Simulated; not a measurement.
# LaB6, r2SCAN: a self-consistent calculation at fixed positions

Program: an electronic-structure code (development build), plane waves with its own PAW datasets. The cell is a known structure type with other elements put in, at an estimated volume. It was generated, and needn't be a real material.

## Input

Lengths are in Å, energies in eV and positions fractional. Keys for the starting density, mixing and convergence are left out.

```yaml
crystal:
  lattice:
    - [4.113189, 0.0, 0.0]
    - [0.0, 4.113189, 0.0]
    - [0.0, 0.0, 4.113189]
  atoms:
    - { symbol: La, position: [0.0, 0.0, 0.0] }
    - { symbol: B, position: [0.207, 0.5, 0.5] }
    - { symbol: B, position: [0.5, 0.207, 0.5] }
    - { symbol: B, position: [0.793, 0.5, 0.5] }
    - { symbol: B, position: [0.5, 0.793, 0.5] }
    - { symbol: B, position: [0.5, 0.5, 0.207] }
    - { symbol: B, position: [0.5, 0.5, 0.793] }
kpoints:
  mp_grid: { grid: [5, 5, 5], shift: [0.0, 0.0, 0.0] }
magnetization:
  spin_polarized: false
scf:
  occupations: { method: fermi_dirac, width: 0.0491 }
  lower_state_search: "off"
hamiltonian:
  pseudopotentials: { kind: paw }
  xc: r2scan
basis:
  ecutwfc: 500
```

## Result

- Free energy: -7208.1631 eV per cell, -1029.7376 eV per atom (its zero depends on the PAW datasets)
- Energy extrapolated to zero smearing: -7208.1553 eV per cell
- Valence electrons: 29
- k-points at the start of the run: 10
- Spin: not polarised

Electrons near each atom are the smooth valence density's integral over a sphere (radii in Å: La 1.40, B 1.15). The spheres may overlap, only waves up to 11 Å⁻¹ are summed, and the values aren't ionic charges.

| Atom | Electrons |
|---|---|
| La 1 | 8.20 |
| B 2 | 3.75 |
| B 3 | 3.75 |
| B 4 | 3.75 |
| B 5 | 3.75 |
| B 6 | 3.75 |
| B 7 | 3.75 |

Long-wave Fourier components of the smooth valence density, as its integral over the cell times exp(-iG·r), in electrons:

| h k l | d, Å | Re | Im |
|---|---|---|---|
| 0 0 1 | 4.113 | -0.96 | 0.00 |
| 0 1 0 | 4.113 | -0.96 | 0.00 |
| 1 0 0 | 4.113 | -0.96 | 0.00 |
| 0 1 1 | 2.909 | 5.02 | 0.00 |
| 0 1 -1 | 2.909 | 5.02 | 0.00 |
| 1 0 1 | 2.909 | 5.02 | 0.00 |
| 1 0 -1 | 2.909 | 5.02 | 0.00 |
| 1 1 0 | 2.909 | 5.02 | 0.00 |
| 1 -1 0 | 2.909 | 5.02 | 0.00 |
| 1 1 1 | 2.375 | 3.97 | 0.00 |
| 1 1 -1 | 2.375 | 3.97 | 0.00 |
| 1 -1 1 | 2.375 | 3.97 | 0.00 |
| 1 -1 -1 | 2.375 | 3.97 | 0.00 |
| 0 0 2 | 2.057 | 2.94 | 0.00 |

This state isn't known to be the ground state.
